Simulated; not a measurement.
# Ba4Sb4Tl2, a composed functional: a self-consistent calculation at fixed positions

Program: an electronic-structure code (development build), plane waves with its own PAW datasets. The cell is a known structure type with other elements put in, at an estimated volume, with no exact symmetry. It was generated, and needn't be a real material.

## Input

Lengths are in Å, energies in eV and positions fractional. Keys for the starting density, mixing and convergence are left out.

```yaml
crystal:
  lattice:
    - [0.01959401, 0.14372851, 7.10599874]
    - [7.4099257, -3.6161098, 3.49750209]
    - [7.25083957, 3.34436759, -3.45736293]
  atoms:
    - { symbol: Ba, position: [0.323998, 0.063917, 0.651431] }
    - { symbol: Ba, position: [0.689875, 0.953565, 0.311484] }
    - { symbol: Ba, position: [0.221415, 0.655853, 0.061849] }
    - { symbol: Ba, position: [0.817525, 0.336986, 0.949866] }
    - { symbol: Sb, position: [0.269664, 0.821339, 0.392613] }
    - { symbol: Sb, position: [0.697834, 0.161082, 0.612916] }
    - { symbol: Sb, position: [0.208173, 0.389256, 0.818233] }
    - { symbol: Sb, position: [0.791777, 0.579355, 0.201365] }
    - { symbol: Tl, position: [0.230965, 0.493268, 0.495376] }
    - { symbol: Tl, position: [0.777084, 0.494028, 0.519182] }
kpoints:
  mp_grid: { grid: [4, 3, 3], shift: [0.5, 0.5, 0.0] }
magnetization:
  spin_polarized: false
scf:
  occupations: { method: cold, width: 0.1111 }
  lower_state_search: "off"
hamiltonian:
  pseudopotentials: { kind: paw }
  xc: { exchange: b88, correlation: pbe }
basis:
  ecutwfc: 420
```

## Result

- Free energy: -72893.1102 eV per cell, -7289.3110 eV per atom (its zero depends on the PAW datasets)
- Energy extrapolated to zero smearing: -72893.1097 eV per cell
- Valence electrons: 126
- k-points at the start of the run: 18
- Spin: not polarised

Electrons near each atom are the smooth valence density's integral over a sphere (radii in Å: Ba 1.40, Sb 1.40, Tl 1.40). The spheres may overlap, only waves up to 11 Å⁻¹ are summed, and the values aren't ionic charges.

| Atom | Electrons |
|---|---|
| Ba 1 | 7.39 |
| Ba 2 | 7.37 |
| Ba 3 | 7.36 |
| Ba 4 | 7.37 |
| Sb 5 | 13.17 |
| Sb 6 | 13.18 |
| Sb 7 | 13.33 |
| Sb 8 | 13.32 |
| Tl 9 | 11.57 |
| Tl 10 | 11.58 |

Long-wave Fourier components of the smooth valence density, as its integral over the cell times exp(-iG·r), in electrons:

| h k l | d, Å | Re | Im |
|---|---|---|---|
| 0 1 1 | 7.326 | 28.3 | 0.20 |
| 0 1 0 | 6.485 | -25.1 | -3.34 |
| 1 1 0 | 6.407 | -4.43 | 1.13 |
| 1 0 -1 | 6.373 | -1.78 | 1.83 |
| 0 0 1 | 6.293 | -25.9 | -0.57 |
| 1 0 0 | 5.127 | 2.34 | -0.86 |
| 1 1 -1 | 4.918 | 6.56 | 1.32 |
| 1 -1 -1 | 4.247 | 24.5 | 2.67 |
| 1 1 1 | 4.156 | -18.2 | -5.09 |
| 1 2 0 | 4.144 | 25.0 | 11.3 |
| 0 2 1 | 4.097 | -18.4 | -0.88 |
| 1 2 1 | 4.037 | -5.65 | -0.16 |
| 1 0 -2 | 4.026 | -21.5 | -8.57 |
| 1 -1 -2 | 4.012 | -1.47 | -1.95 |

This state isn't known to be the ground state.
